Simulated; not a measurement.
# OsCaBa2O6, PBE +U with spin-orbit coupling: a self-consistent calculation at fixed positions

Program: an electronic-structure code (development build), plane waves with its own PAW datasets. The cell is a known structure type with other elements put in, at an estimated volume. It was generated, and needn't be a real material.

## Input

Lengths are in Å, energies in eV and positions fractional. Keys for the starting density, mixing and convergence are left out.

```yaml
crystal:
  lattice:
    - [0.0, 4.22003855, 4.22003855]
    - [4.22003855, 0.0, 4.22003855]
    - [4.22003855, 4.22003855, 0.0]
  atoms:
    - { symbol: Os, position: [0.0, 0.0, 0.0] }
    - { symbol: Ca, position: [0.5, 0.5, 0.5] }
    - { symbol: Ba, position: [0.25, 0.25, 0.25] }
    - { symbol: Ba, position: [0.75, 0.75, 0.75] }
    - { symbol: O, position: [0.770139712, 0.229860288, 0.229860288] }
    - { symbol: O, position: [0.229860288, 0.770139712, 0.770139712] }
    - { symbol: O, position: [0.229860288, 0.770139712, 0.229860288] }
    - { symbol: O, position: [0.770139712, 0.229860288, 0.770139712] }
    - { symbol: O, position: [0.229860288, 0.229860288, 0.770139712] }
    - { symbol: O, position: [0.770139712, 0.770139712, 0.229860288] }
kpoints:
  mp_grid: { grid: [4, 4, 4], shift: [0.0, 0.0, 0.0] }
magnetization:
  noncollinear: true
  spin_orbit: true
scf:
  occupations: { method: fermi_dirac }
hamiltonian:
  pseudopotentials: { kind: paw_fr }
  xc: pbe
  hubbard:
    projectors: all-electron-ortho-atomic
    sites: [{ species: Os, l: d, u_eff: 1.89 }]
basis:
  ecutwfc: 420
```

## Result

- Free energy: -28550.0695 eV per cell, -2855.0070 eV per atom (its zero depends on the PAW datasets)
- Energy extrapolated to zero smearing: -28549.9784 eV per cell
- Valence electrons: 82
- k-points at the start of the run: 8
- Spin: spinor wavefunctions, with every site's spin moment under 0.01 μB

Electrons near each atom are the smooth valence density's integral over a sphere (radii in Å: Os 1.40, Ca 1.40, Ba 1.40, O 0.95). The spheres may overlap, only waves up to 11 Å⁻¹ are summed, and the values aren't ionic charges.

| Atom | Electrons |
|---|---|
| Os 1 | 15.66 |
| Ca 2 | 8.78 |
| Ba 3 | 7.34 |
| Ba 4 | 7.34 |
| O 5 | 5.68 |
| O 6 | 5.68 |
| O 7 | 5.68 |
| O 8 | 5.68 |
| O 9 | 5.68 |
| O 10 | 5.68 |

Eigenvalues of the Hubbard occupation matrices (spin and orbital together):

- Os 1 5d: 0.45 0.45 0.46 0.46 0.46 0.46 0.75 0.75 0.75 0.75

Long-wave Fourier components of the smooth valence density, as its integral over the cell times exp(-iG·r), in electrons:

| h k l | d, Å | Re | Im |
|---|---|---|---|
| 0 0 1 | 4.873 | 8.80 | 0.00 |
| 0 1 0 | 4.873 | 8.80 | 0.00 |
| 1 0 0 | 4.873 | 8.80 | 0.00 |
| 1 1 1 | 4.873 | 8.80 | 0.00 |
| 0 1 1 | 4.220 | 18.5 | 0.00 |
| 1 0 1 | 4.220 | 18.5 | 0.00 |
| 1 1 0 | 4.220 | 18.5 | 0.00 |
| 1 2 1 | 2.984 | 12.7 | 0.00 |
| 2 1 1 | 2.984 | 12.7 | 0.00 |
| 0 1 -1 | 2.984 | 12.7 | 0.00 |
| 1 0 -1 | 2.984 | 12.7 | 0.00 |
| 1 1 2 | 2.984 | 12.7 | 0.00 |
| 1 -1 0 | 2.984 | 12.7 | 0.00 |
| 0 1 2 | 2.545 | 1.51 | 0.00 |

A later search on this cell and these settings reached a state 14 meV per atom lower, so the state above isn't the ground state.
